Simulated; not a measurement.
# Sn4La2Cu2, PBEsol: a self-consistent calculation at fixed positions

Program: an electronic-structure code (development build), plane waves with its own PAW datasets. The cell is a known structure type with other elements put in, then strained and with its atoms displaced. It was generated, and needn't be a real material.

## Input

Lengths are in Å, energies in eV and positions fractional. Keys for the starting density, mixing and convergence are left out.

```yaml
crystal:
  lattice:
    - [4.518405, 0.007761, -0.021074]
    - [2.242602, -9.564266, 0.006172]
    - [0.020843, 0.007726, -4.438374]
  atoms:
    - { symbol: Sn, position: [0.029437, 0.923932, 0.763625] }
    - { symbol: Sn, position: [0.960518, 0.081362, 0.2697] }
    - { symbol: La, position: [0.385156, 0.227727, 0.777869] }
    - { symbol: La, position: [0.597111, 0.781287, 0.269786] }
    - { symbol: Sn, position: [0.754675, 0.491096, 0.743512] }
    - { symbol: Sn, position: [0.232598, 0.514219, 0.235402] }
    - { symbol: Cu, position: [0.154546, 0.650808, 0.72333], spin: 1, spin_axis: [0.68124, -0.21497, -0.69978] }
    - { symbol: Cu, position: [0.831011, 0.345025, 0.253717], spin: 1, spin_axis: [-0.99038, -0.10672, 0.08808] }
kpoints:
  mp_grid: { grid: [4, 2, 4], shift: [0.0, 0.5, 0.0] }
magnetization:
  noncollinear: true
  spin_orbit: false
scf:
  occupations: { method: fermi_dirac }
hamiltonian:
  pseudopotentials: { kind: paw }
  xc: pbesol
basis:
  ecutwfc: 420
```

## Result

- Free energy: -49303.4963 eV per cell, -6162.9370 eV per atom (its zero depends on the PAW datasets)
- Energy extrapolated to zero smearing: -49303.4473 eV per cell
- Valence electrons: 116
- k-points at the start of the run: 16
- Spin: spinor wavefunctions, with every site's spin moment under 0.01 μB

Electrons near each atom are the smooth valence density's integral over a sphere (radii in Å: Sn 1.40, La 1.40, Cu 1.40). The spheres may overlap, only waves up to 11 Å⁻¹ are summed, and the values aren't ionic charges.

| Atom | Electrons |
|---|---|
| Sn 1 | 12.44 |
| Sn 2 | 12.45 |
| La 3 | 8.16 |
| La 4 | 8.16 |
| Sn 5 | 12.40 |
| Sn 6 | 12.41 |
| Cu 7 | 18.67 |
| Cu 8 | 18.65 |

Long-wave Fourier components of the smooth valence density, as its integral over the cell times exp(-iG·r), in electrons:

| h k l | d, Å | Re | Im |
|---|---|---|---|
| 0 1 0 | 9.568 | -20.9 | -0.32 |
| 0 2 0 | 4.784 | 8.92 | -0.67 |
| 0 0 1 | 4.438 | -2.71 | -0.20 |
| 1 0 0 | 4.401 | 29.3 | 0.93 |
| 1 1 0 | 4.394 | 23.8 | 0.81 |
| 0 1 -1 | 4.032 | 24.0 | -2.13 |
| 0 1 1 | 4.021 | -22.0 | -2.96 |
| 1 -1 0 | 3.693 | -14.7 | -0.04 |
| 1 2 0 | 3.681 | -12.9 | -2.26 |
| 0 2 -1 | 3.259 | -13.0 | 1.71 |
| 0 2 1 | 3.248 | 15.0 | 4.30 |
| 0 3 0 | 3.189 | 9.61 | 2.26 |
| 1 0 1 | 3.140 | 15.0 | 0.25 |
| 1 1 1 | 3.136 | -21.9 | -1.01 |

This state isn't known to be the ground state.
